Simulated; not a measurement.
# Sb2Pt2Zn2, a composed functional: a self-consistent calculation at fixed positions

Program: an electronic-structure code (development build), plane waves with its own PAW datasets. The cell is a known structure type with other elements put in, at an estimated volume, with no exact symmetry. It was generated, and needn't be a real material.

## Input

Lengths are in Å, energies in eV and positions fractional. Keys for the starting density, mixing and convergence are left out.

```yaml
crystal:
  lattice:
    - [4.70288134, 0.0050647, -0.03517174]
    - [-2.34705457, 4.13280652, 0.04589478]
    - [-0.04531428, 0.04211345, 6.12153069]
  atoms:
    - { symbol: Sb, position: [0.319784, 0.65944, 0.74723] }
    - { symbol: Sb, position: [0.661703, 0.329921, 0.248005] }
    - { symbol: Pt, position: [0.342981, 0.685848, 0.260643] }
    - { symbol: Pt, position: [0.675195, 0.348049, 0.755311] }
    - { symbol: Zn, position: [0.977811, 0.989592, 0.99282] }
    - { symbol: Zn, position: [0.998888, 0.991406, 0.495547] }
kpoints:
  mp_grid: { grid: [5, 4, 3], shift: [0.5, 0.0, 0.0] }
magnetization:
  spin_polarized: false
scf:
  occupations: { method: methfessel_paxton, width: 0.0149 }
  lower_state_search: "off"
hamiltonian:
  pseudopotentials: { kind: paw }
  xc: { exchange: { b88: 0.27, pbe: 0.73 }, correlation: pbe }
basis:
  ecutwfc: 420
```

## Result

- Free energy: -44691.0355 eV per cell, -7448.5059 eV per atom (its zero depends on the PAW datasets)
- Energy extrapolated to zero smearing: -44691.0354 eV per cell
- Valence electrons: 90
- k-points at the start of the run: 31
- Spin: not polarised

Electrons near each atom are the smooth valence density's integral over a sphere (radii in Å: Sb 1.40, Pt 1.40, Zn 1.40). The spheres may overlap, only waves up to 11 Å⁻¹ are summed, and the values aren't ionic charges.

| Atom | Electrons |
|---|---|
| Sb 1 | 13.10 |
| Sb 2 | 13.09 |
| Pt 3 | 16.96 |
| Pt 4 | 16.97 |
| Zn 5 | 11.00 |
| Zn 6 | 11.00 |

Long-wave Fourier components of the smooth valence density, as its integral over the cell times exp(-iG·r), in electrons:

| h k l | d, Å | Re | Im |
|---|---|---|---|
| 0 0 1 | 6.121 | -0.60 | 0.20 |
| 0 1 0 | 4.135 | -5.08 | 2.22 |
| 1 0 0 | 4.092 | -4.78 | 1.60 |
| 1 -1 0 | 4.084 | -5.70 | -0.70 |
| 0 1 1 | 3.448 | 4.39 | -3.93 |
| 1 -1 -1 | 3.428 | -3.79 | -0.97 |
| 1 0 -1 | 3.411 | 4.05 | 0.14 |
| 0 1 -1 | 3.405 | -4.14 | 1.44 |
| 1 0 1 | 3.392 | -3.66 | 4.81 |
| 1 -1 1 | 3.366 | 4.25 | 0.55 |
| 0 0 2 | 3.060 | -23.1 | 2.94 |
| 0 1 2 | 2.476 | 30.3 | 0.80 |
| 1 -1 -2 | 2.473 | 31.7 | 0.48 |
| 1 0 -2 | 2.458 | 30.2 | 0.55 |

This state isn't known to be the ground state.
